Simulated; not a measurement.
# S8Tb4K2Cu2, r2SCAN: a self-consistent calculation at fixed positions

Program: an electronic-structure code (development build), plane waves with its own PAW datasets. The cell is a slab in vacuum. It was generated, and needn't be a real material.

## Input

Lengths are in Å, energies in eV and positions fractional. Keys for the starting density, mixing and convergence are left out.

```yaml
crystal:
  lattice:
    - [13.892403, 0.0, 0.0]
    - [-0.515013, -6.885611, 0.0]
    - [0.0, 0.0, 13.361393]
  atoms:
    - { symbol: S, position: [0.752576, 0.245393, 0.205979] }
    - { symbol: S, position: [0.259708, 0.04053, 0.221219] }
    - { symbol: Tb, position: [0.949526, 0.369374, 0.181382] }
    - { symbol: Tb, position: [0.434006, 0.93856, 0.260282] }
    - { symbol: Tb, position: [0.044568, 0.72656, 0.005197] }
    - { symbol: Tb, position: [0.58247, 0.428628, 0.201879] }
    - { symbol: K, position: [0.750922, 0.846854, 0.120947] }
    - { symbol: K, position: [0.247425, 0.268942, 0.056474] }
    - { symbol: Cu, position: [0.74215, 0.305095, 0.039839] }
    - { symbol: Cu, position: [0.249324, 0.730491, 0.130421] }
    - { symbol: S, position: [0.386071, 0.592975, 0.169704] }
    - { symbol: S, position: [0.891391, 0.508008, 0.023648] }
    - { symbol: S, position: [0.61507, 0.513855, 0.020079] }
    - { symbol: S, position: [0.128432, 0.576266, 0.139738] }
    - { symbol: S, position: [0.016964, 0.020798, 0.065904] }
    - { symbol: S, position: [0.483142, 0.067974, 0.097722] }
kpoints:
  mp_grid: { grid: [2, 3, 1], shift: [0.0, 0.0, 0.0] }
magnetization:
  spin_polarized: false
scf:
  occupations: { method: fermi_dirac, width: 0.0184 }
  lower_state_search: standard
hamiltonian:
  pseudopotentials: { kind: paw }
  xc: r2scan
basis:
  ecutwfc: 500
```

## Result

- Free energy: -63412.7078 eV per cell, -3963.2942 eV per atom (its zero depends on the PAW datasets)
- Valence electrons: 180
- Spin: not polarised

Electrons near each atom are the smooth valence density's integral over a sphere (radii in Å: S 1.32, Tb 1.40, K 1.40, Cu 1.40). The spheres may overlap, only waves up to 11 Å⁻¹ are summed, and the values aren't ionic charges.

| Atom | Electrons |
|---|---|
| S 1 | 5.38 |
| S 2 | 5.28 |
| Tb 3 | 16.76 |
| Tb 4 | 16.92 |
| Tb 5 | 17.19 |
| Tb 6 | 16.76 |
| K 7 | 7.83 |
| K 8 | 7.88 |
| Cu 9 | 18.44 |
| Cu 10 | 18.97 |
| S 11 | 5.30 |
| S 12 | 5.48 |
| S 13 | 5.27 |
| S 14 | 5.81 |
| S 15 | 5.45 |
| S 16 | 5.25 |

Long-wave Fourier components of the smooth valence density, as the integral over the cell of the density times exp(-iG·r), in electrons:

| h k l | d, Å | Re | Im |
|---|---|---|---|
| 1 0 0 | 13.854 | 1.05 | 0.50 |
| 0 0 1 | 13.361 | 107 | -109 |
| 1 0 1 | 9.617 | 14.1 | 23.3 |
| 1 0 -1 | 9.617 | 27.2 | -10.3 |
| 2 0 0 | 6.927 | -1.71 | -2.34 |
| 0 1 0 | 6.886 | -22.3 | -0.70 |
| 0 0 2 | 6.681 | -1.32 | -86.6 |
| 1 -1 0 | 6.358 | -55.0 | -27.7 |
| 2 0 1 | 6.150 | -3.50 | -13.8 |
| 2 0 -1 | 6.150 | -19.5 | -10.8 |
| 0 1 1 | 6.121 | -26.9 | 9.71 |
| 0 1 -1 | 6.121 | -19.1 | -6.59 |
| 1 0 2 | 6.018 | 32.5 | 6.61 |
| 1 0 -2 | 6.018 | 37.1 | 18.0 |

This state isn't known to be the ground state. Spin polarisation was switched off, and a magnetic state may lie much lower.
